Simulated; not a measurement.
# Os2HfGd2, HSE06: a self-consistent calculation at fixed positions

Program: an electronic-structure code (development build), plane waves with its own PAW datasets. The cell is a known structure type with other elements put in, then strained and with its atoms displaced. It was generated, and needn't be a real material.

## Input

Lengths are in Å, energies in eV and positions fractional. Keys for the starting density, mixing and convergence are left out.

```yaml
crystal:
  lattice:
    - [-2.053135, 3.066626, 4.42969]
    - [4.317368, 0.059391, 0.063138]
    - [2.132833, 2.996474, -4.346161]
  atoms:
    - { symbol: Os, position: [0.715861, 0.469001, 0.7251], spin: 2.0 }
    - { symbol: Os, position: [0.253159, 0.506439, 0.242906], spin: 2.0 }
    - { symbol: Hf, position: [0.022883, 0.057421, 0.976387] }
    - { symbol: Gd, position: [0.304792, 0.755301, 0.742215], spin: 7.0 }
    - { symbol: Gd, position: [0.705132, 0.194368, 0.283836], spin: 7.0 }
kpoints:
  mp_grid: { grid: [2, 3, 2], shift: [0, 0, 0] }
magnetization:
  spin_polarized: true
scf:
  occupations: { method: gaussian, width: 0.0117 }
hamiltonian:
  pseudopotentials: { kind: paw }
  xc: hse06
basis:
  ecutwfc: 420
```

## Result

The hybrid ran on the mesh above. Its free energy and density were then corrected to a 4×5×4 mesh, by adding the change that a PBE run showed between the two meshes.

- Free energy: -57163.3294 eV per cell, -11432.6659 eV per atom (its zero depends on the PAW datasets)
- Valence electrons: 94
- k-points at the start of the run: 8
- Spin: collinear
- Total spin moment of the cell: about 14.7 μB

Electrons near each atom are the smooth valence density's integral over a sphere (radii in Å: Os 1.40, Hf 1.40, Gd 1.40). The spheres may overlap, only waves up to 11 Å⁻¹ are summed, and the values aren't ionic charges. The spin moments are the program's own, from other spheres that don't overlap.

| Atom | Electrons | Spin moment, μB |
|---|---|---|
| Os 1 | 14.88 | -0.20 |
| Os 2 | 14.96 | -0.14 |
| Hf 3 | 24.22 | 0.07 |
| Gd 4 | 15.77 | 7.09 |
| Gd 5 | 15.68 | 7.13 |

Long-wave Fourier components of the smooth valence density, as its integral over the cell times exp(-iG·r), in electrons:

| h k l | d, Å | Re | Im |
|---|---|---|---|
| 1 0 0 | 5.063 | 10.0 | -3.21 |
| 0 0 1 | 4.933 | 16.7 | 3.41 |
| 1 0 -1 | 4.417 | 20.5 | -7.45 |
| 0 1 0 | 3.922 | 0.80 | -8.17 |
| 1 -1 -1 | 3.834 | 3.54 | 2.61 |
| 0 1 1 | 3.559 | -1.30 | -5.19 |
| 1 -1 0 | 3.472 | -4.37 | 8.41 |
| 1 0 1 | 3.030 | 20.1 | -5.88 |
| 1 1 0 | 2.828 | 35.6 | -5.19 |
| 0 1 -1 | 2.739 | 30.7 | -3.66 |
| 2 -1 -1 | 2.720 | 33.0 | -3.38 |
| 1 -1 -2 | 2.719 | 35.4 | -2.10 |
| 2 0 -1 | 2.678 | 24.5 | -6.77 |
| 1 0 -2 | 2.620 | 24.3 | -5.43 |

This state isn't known to be the ground state.
